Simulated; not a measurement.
# K4Pr2O6, r2SCAN: a self-consistent calculation at fixed positions

Program: an electronic-structure code (development build), plane waves with its own PAW datasets. The cell is disordered. It was generated, and needn't be a real material.

## Input

Lengths are in Å, energies in eV and positions fractional. Keys for the starting density, mixing and convergence are left out.

```yaml
crystal:
  lattice:
    - [5.043553, 0.8978, 0.35639]
    - [-1.087794, 6.178718, 0.264557]
    - [0.016551, 0.574703, 6.820725]
  atoms:
    - { symbol: K, position: [0.49064, 0.566207, 0.811765] }
    - { symbol: K, position: [0.542864, 0.088928, 0.421718] }
    - { symbol: K, position: [0.573626, 0.601467, 0.333609] }
    - { symbol: K, position: [0.067613, 0.318641, 0.204928] }
    - { symbol: Pr, position: [0.383215, 0.056032, 0.888554] }
    - { symbol: Pr, position: [0.020182, 0.828368, 0.611961] }
    - { symbol: O, position: [0.619558, 0.308485, 0.092353] }
    - { symbol: O, position: [0.908918, 0.398558, 0.876855] }
    - { symbol: O, position: [0.788626, 0.861117, 0.933549] }
    - { symbol: O, position: [0.847995, 0.115813, 0.952939] }
    - { symbol: O, position: [0.883746, 0.613654, 0.997512] }
    - { symbol: O, position: [0.973139, 0.848382, 0.121444] }
kpoints:
  mp_grid: { grid: [4, 3, 3], shift: [0.5, 0.0, 0.5] }
magnetization:
  spin_polarized: false
scf:
  occupations: { method: fermi_dirac }
  lower_state_search: standard
hamiltonian:
  pseudopotentials: { kind: paw }
  xc: r2scan
basis:
  ecutwfc: 500
```

## Result

- Free energy: -23457.5031 eV per cell, -1954.7919 eV per atom (its zero depends on the PAW datasets)
- Energy extrapolated to zero smearing: -23457.1418 eV per cell
- Valence electrons: 98
- k-points at the start of the run: 18
- Spin: not polarised

Electrons near each atom are the smooth valence density's integral over a sphere (radii in Å: K 1.40, Pr 1.40, O 0.95). The spheres may overlap, only waves up to 11 Å⁻¹ are summed, and the values aren't ionic charges.

| Atom | Electrons |
|---|---|
| K 1 | 8.04 |
| K 2 | 8.00 |
| K 3 | 7.92 |
| K 4 | 8.00 |
| Pr 5 | 10.45 |
| Pr 6 | 10.53 |
| O 7 | 5.58 |
| O 8 | 5.50 |
| O 9 | 5.66 |
| O 10 | 5.52 |
| O 11 | 5.58 |
| O 12 | 5.51 |

Long-wave Fourier components of the smooth valence density, as its integral over the cell times exp(-iG·r), in electrons:

| h k l | d, Å | Re | Im |
|---|---|---|---|
| 0 0 1 | 6.767 | 23.8 | 4.08 |
| 0 1 0 | 6.231 | 5.07 | 2.29 |
| 1 0 0 | 5.116 | 3.07 | 15.1 |
| 0 1 1 | 4.897 | -10.2 | -2.01 |
| 0 1 -1 | 4.324 | 5.57 | -12.2 |
| 1 0 1 | 4.262 | 10.8 | 11.2 |
| 1 -1 0 | 3.966 | 4.65 | -11.6 |
| 1 1 0 | 3.942 | -0.99 | 3.25 |
| 1 0 -1 | 3.921 | 5.69 | 9.78 |
| 1 1 1 | 3.644 | -4.16 | -0.90 |
| 1 -1 -1 | 3.440 | -3.58 | 0.50 |
| 1 -1 1 | 3.403 | 3.28 | -2.03 |
| 0 0 2 | 3.383 | 7.23 | 11.5 |
| 1 1 -1 | 3.210 | -3.03 | -4.07 |

This state isn't known to be the ground state.
